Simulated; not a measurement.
# Hg2F2Cl, r2SCAN: a self-consistent calculation at fixed positions

Program: an electronic-structure code (development build), plane waves with its own PAW datasets. The cell is a crystal's, with a point defect. It was generated, and needn't be a real material.

## Input

Lengths are in Å, energies in eV and positions fractional. Keys for the starting density, mixing and convergence are left out.

```yaml
crystal:
  lattice:
    - [0.102609, 3.978472, -0.073936]
    - [4.249373, 0.102609, 0.096039]
    - [2.032982, 2.150637, -6.128453]
  atoms:
    - { symbol: Hg, position: [0.107373, 0.103156, 0.791202] }
    - { symbol: Hg, position: [0.860575, 0.900618, 0.236879] }
    - { symbol: F, position: [0.35146, 0.332598, 0.359046] }
    - { symbol: F, position: [0.674881, 0.672198, 0.651749] }
    - { symbol: Cl, position: [0.462833, 0.401168, 0.997223] }
kpoints:
  mp_grid: { grid: [5, 5, 3], shift: [0.5, 0.5, 0.0] }
magnetization:
  spin_polarized: false
scf:
  occupations: { method: fermi_dirac }
  lower_state_search: "off"
hamiltonian:
  pseudopotentials: { kind: paw }
  xc: r2scan
basis:
  ecutwfc: 500
```

## Result

- Free energy: -30355.4722 eV per cell, -6071.0944 eV per atom (its zero depends on the PAW datasets)
- Energy extrapolated to zero smearing: -30355.4248 eV per cell
- Valence electrons: 61
- k-points at the start of the run: 38
- Spin: not polarised

Electrons near each atom are the smooth valence density's integral over a sphere (radii in Å: Hg 1.40, F 0.96, Cl 1.28). The spheres may overlap, only waves up to 11 Å⁻¹ are summed, and the values aren't ionic charges.

| Atom | Electrons |
|---|---|
| Hg 1 | 18.32 |
| Hg 2 | 18.32 |
| F 3 | 6.59 |
| F 4 | 6.59 |
| Cl 5 | 6.08 |

Long-wave Fourier components of the smooth valence density, as its integral over the cell times exp(-iG·r), in electrons:

| h k l | d, Å | Re | Im |
|---|---|---|---|
| 0 0 1 | 6.131 | 3.78 | -0.17 |
| 0 1 0 | 4.069 | 14.6 | -2.95 |
| 0 1 1 | 3.951 | 12.9 | -4.64 |
| 1 0 1 | 3.822 | 15.2 | -0.31 |
| 1 0 0 | 3.738 | 10.0 | 1.58 |
| 0 0 2 | 3.066 | -22.7 | 4.51 |
| 0 1 -1 | 3.015 | -3.03 | -2.65 |
| 1 1 1 | 2.977 | 37.7 | 1.19 |
| 1 0 2 | 2.905 | -3.47 | -1.64 |
| 0 1 2 | 2.876 | -5.29 | -0.37 |
| 1 -1 0 | 2.828 | 36.8 | 0.73 |
| 1 0 -1 | 2.796 | -5.56 | -3.67 |
| 1 1 0 | 2.683 | 0.53 | 2.99 |
| 1 1 2 | 2.673 | -1.22 | 3.03 |

This state isn't known to be the ground state.
